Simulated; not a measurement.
# Sb8As4S8, a composed functional: a self-consistent calculation at fixed positions

Program: an electronic-structure code (development build), plane waves with its own PAW datasets. The cell is strained, with displaced atoms. It was generated, and needn't be a real material.

## Input

Lengths are in Å, energies in eV and positions fractional. Keys for the starting density, mixing and convergence are left out.

```yaml
crystal:
  lattice:
    - [0.108879, 7.79177, -0.096553]
    - [5.451727, -1.874032, -0.019322]
    - [0.070489, 2.085047, -11.235102]
  atoms:
    - { symbol: Sb, position: [0.518588, 0.773656, 0.823427] }
    - { symbol: Sb, position: [0.982317, 0.737657, 0.816694] }
    - { symbol: Sb, position: [0.024776, 0.283442, 0.171512] }
    - { symbol: Sb, position: [0.519519, 0.262407, 0.166656] }
    - { symbol: Sb, position: [0.372514, 0.196888, 0.627515] }
    - { symbol: Sb, position: [0.932578, 0.258784, 0.594355] }
    - { symbol: Sb, position: [0.082646, 0.785803, 0.406923] }
    - { symbol: Sb, position: [0.557287, 0.74914, 0.397439] }
    - { symbol: As, position: [0.187726, 0.796495, 0.96865] }
    - { symbol: As, position: [0.718511, 0.768063, 0.960004] }
    - { symbol: As, position: [0.323431, 0.246327, 0.024761] }
    - { symbol: As, position: [0.833539, 0.17274, 0.011892] }
    - { symbol: S, position: [0.13092, 0.17091, 0.778857] }
    - { symbol: S, position: [0.625074, 0.230049, 0.762304] }
    - { symbol: S, position: [0.388098, 0.817646, 0.221427] }
    - { symbol: S, position: [0.915364, 0.824598, 0.229534] }
    - { symbol: S, position: [0.248501, 0.69359, 0.573558] }
    - { symbol: S, position: [0.781105, 0.79037, 0.571546] }
    - { symbol: S, position: [0.193742, 0.171901, 0.425306] }
    - { symbol: S, position: [0.696799, 0.231356, 0.415207] }
kpoints:
  mp_grid: { grid: [3, 4, 2], shift: [0.0, 0.5, 0.0] }
magnetization:
  spin_polarized: false
scf:
  occupations: { method: fermi_dirac, width: 0.0213 }
  lower_state_search: "off"
hamiltonian:
  pseudopotentials: { kind: paw }
  xc: { exchange: { rpw86: 0.61, slater: 0.39 }, correlation: lyp }
basis:
  ecutwfc: 420
```

## Result

- Free energy: -77901.4709 eV per cell, -3895.0735 eV per atom (its zero depends on the PAW datasets)
- Energy extrapolated to zero smearing: -77901.4682 eV per cell
- Valence electrons: 228
- k-points at the start of the run: 12
- Spin: not polarised

Electrons near each atom are the smooth valence density's integral over a sphere (radii in Å: Sb 1.40, As 1.40, S 1.32). The spheres may overlap, only waves up to 11 Å⁻¹ are summed, and the values aren't ionic charges.

| Atom | Electrons |
|---|---|
| Sb 1 | 13.11 |
| Sb 2 | 13.28 |
| Sb 3 | 13.08 |
| Sb 4 | 13.11 |
| Sb 5 | 13.06 |
| Sb 6 | 12.90 |
| Sb 7 | 13.29 |
| Sb 8 | 12.85 |
| As 9 | 14.00 |
| As 10 | 14.41 |
| As 11 | 14.15 |
| As 12 | 14.15 |
| S 13 | 5.50 |
| S 14 | 5.26 |
| S 15 | 5.26 |
| S 16 | 5.23 |
| S 17 | 5.27 |
| S 18 | 5.26 |
| S 19 | 5.58 |
| S 20 | 5.15 |

Long-wave Fourier components of the smooth valence density, as its integral over the cell times exp(-iG·r), in electrons:

| h k l | d, Å | Re | Im |
|---|---|---|---|
| 0 0 1 | 11.208 | 21.1 | 5.25 |
| 1 0 0 | 7.272 | 6.78 | -3.89 |
| 1 0 1 | 6.705 | -3.88 | 6.47 |
| 1 0 -1 | 5.634 | 0.63 | 2.72 |
| 0 0 2 | 5.604 | 25.5 | 2.88 |
| 0 1 0 | 5.477 | 24.0 | 1.27 |
| 1 -1 0 | 5.215 | 7.11 | -1.70 |
| 1 -1 1 | 4.971 | 8.49 | 2.31 |
| 0 1 1 | 4.943 | -9.06 | 0.10 |
| 1 0 2 | 4.909 | -0.94 | -1.95 |
| 0 1 -1 | 4.899 | 18.3 | -5.23 |
| 1 -1 -1 | 4.518 | 3.36 | -2.12 |
| 1 0 -2 | 4.082 | 14.7 | 1.13 |
| 1 -1 2 | 4.080 | 5.32 | 7.81 |

This state isn't known to be the ground state.
